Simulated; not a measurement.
# W2Zn2, PBEsol: a self-consistent calculation at fixed positions

Program: an electronic-structure code (development build), plane waves with its own PAW datasets. The cell is a known structure type with other elements put in, then strained and with its atoms displaced. It was generated, and needn't be a real material.

## Input

Lengths are in Å, energies in eV and positions fractional. Keys for the starting density, mixing and convergence are left out.

```yaml
crystal:
  lattice:
    - [1.94724, 3.346223, -0.035724]
    - [-2.03823, 3.398756, -0.051488]
    - [0.025413, -0.081173, 6.359317]
  atoms:
    - { symbol: W, position: [0.348593, 0.329727, 0.389299] }
    - { symbol: W, position: [0.663879, 0.670405, 0.881787] }
    - { symbol: Zn, position: [0.301726, 0.362589, 0.997764] }
    - { symbol: Zn, position: [0.66718, 0.664432, 0.508611] }
kpoints:
  mp_grid: { grid: [5, 5, 3], shift: [0.0, 0.0, 0.0] }
magnetization:
  spin_polarized: false
scf:
  occupations: { method: fermi_dirac }
  lower_state_search: "off"
hamiltonian:
  pseudopotentials: { kind: paw }
  xc: pbesol
basis:
  ecutwfc: 420
```

## Result

- Free energy: -27064.5009 eV per cell, -6766.1252 eV per atom (its zero depends on the PAW datasets)
- Energy extrapolated to zero smearing: -27064.4412 eV per cell
- Valence electrons: 52
- k-points at the start of the run: 38
- Spin: not polarised

Electrons near each atom are the smooth valence density's integral over a sphere (radii in Å: W 1.40, Zn 1.40). The spheres may overlap, only waves up to 11 Å⁻¹ are summed, and the values aren't ionic charges.

| Atom | Electrons |
|---|---|
| W 1 | 12.21 |
| W 2 | 12.27 |
| Zn 3 | 11.98 |
| Zn 4 | 12.05 |

Long-wave Fourier components of the smooth valence density, as its integral over the cell times exp(-iG·r), in electrons:

| h k l | d, Å | Re | Im |
|---|---|---|---|
| 0 0 1 | 6.358 | -0.35 | 1.17 |
| 0 1 0 | 3.471 | -18.6 | 0.92 |
| 1 0 0 | 3.391 | -16.3 | -0.36 |
| 1 1 0 | 3.371 | -16.6 | 0.17 |
| 0 0 2 | 3.179 | 19.3 | 14.5 |
| 0 1 -1 | 3.072 | 7.80 | -3.55 |
| 0 1 1 | 3.021 | -9.77 | -4.49 |
| 1 1 -1 | 3.010 | -9.19 | 5.69 |
| 1 0 -1 | 3.000 | 10.2 | -6.08 |
| 1 0 1 | 2.984 | -6.18 | -6.27 |
| 1 1 1 | 2.947 | 8.02 | 4.26 |
| 0 1 -2 | 2.367 | -9.78 | 5.05 |
| 1 1 -2 | 2.343 | -6.77 | 5.03 |
| 1 0 -2 | 2.327 | -7.12 | 4.32 |

This state isn't known to be the ground state.
